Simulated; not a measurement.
# RuBaTb2O5, revPBE: a self-consistent calculation at fixed positions

Program: an electronic-structure code (development build), plane waves with its own PAW datasets. The cell is a known structure type with other elements put in, then strained and with its atoms displaced. It was generated, and needn't be a real material.

## Input

Lengths are in Å, energies in eV and positions fractional. Keys for the starting density, mixing and convergence are left out.

```yaml
crystal:
  lattice:
    - [0.062115, 5.953805, 0.005435]
    - [3.807094, 0.040514, 0.004685]
    - [1.927541, 2.991815, -5.787461]
  atoms:
    - { symbol: Ru, position: [0.4856, 0.487415, 0.982695] }
    - { symbol: Ba, position: [0.039833, 0.030344, 0.996959] }
    - { symbol: Tb, position: [0.708764, 0.224697, 0.581466] }
    - { symbol: Tb, position: [0.305732, 0.880277, 0.370768] }
    - { symbol: O, position: [0.060889, 0.339556, 0.327485] }
    - { symbol: O, position: [0.563011, 0.358059, 0.363305] }
    - { symbol: O, position: [0.893933, 0.705029, 0.658592] }
    - { symbol: O, position: [0.437003, 0.652576, 0.657885] }
    - { symbol: O, position: [0.498813, 0.998465, 0.001345] }
kpoints:
  mp_grid: { grid: [4, 5, 3], shift: [0.0, 0.0, 0.5] }
magnetization:
  spin_polarized: false
scf:
  occupations: { method: fermi_dirac, width: 0.0277 }
  lower_state_search: "off"
hamiltonian:
  pseudopotentials: { kind: paw }
  xc: revpbe
basis:
  ecutwfc: 420
```

## Result

- Free energy: -34581.8874 eV per cell, -3842.4319 eV per atom (its zero depends on the PAW datasets)
- Energy extrapolated to zero smearing: -34581.8355 eV per cell
- Valence electrons: 94
- k-points at the start of the run: 31
- Spin: not polarised

Electrons near each atom are the smooth valence density's integral over a sphere (radii in Å: Ru 1.40, Ba 1.40, Tb 1.40, O 0.95). The spheres may overlap, only waves up to 11 Å⁻¹ are summed, and the values aren't ionic charges.

| Atom | Electrons |
|---|---|
| Ru 1 | 15.53 |
| Ba 2 | 7.38 |
| Tb 3 | 17.49 |
| Tb 4 | 17.12 |
| O 5 | 5.70 |
| O 6 | 5.69 |
| O 7 | 5.61 |
| O 8 | 5.62 |
| O 9 | 5.88 |

Long-wave Fourier components of the smooth valence density, as its integral over the cell times exp(-iG·r), in electrons:

| h k l | d, Å | Re | Im |
|---|---|---|---|
| 0 0 1 | 5.793 | -11.4 | -2.03 |
| 1 0 0 | 5.299 | -22.5 | -1.13 |
| 1 0 1 | 5.291 | -23.0 | -7.78 |
| 0 1 0 | 3.619 | -0.07 | -4.99 |
| 0 1 1 | 3.614 | -5.61 | -2.85 |
| 1 0 -1 | 3.242 | 11.1 | -4.86 |
| 1 1 1 | 3.238 | -17.1 | 6.71 |
| 1 0 2 | 3.237 | 8.78 | 1.56 |
| 1 -1 0 | 3.177 | -10.5 | -6.53 |
| 2 0 1 | 2.976 | 22.1 | 0.26 |
| 0 0 2 | 2.896 | 15.2 | 3.62 |
| 1 1 0 | 2.830 | 22.5 | -5.76 |
| 1 1 2 | 2.823 | 27.7 | 2.61 |
| 1 -1 1 | 2.787 | 19.5 | 9.63 |

This state isn't known to be the ground state.
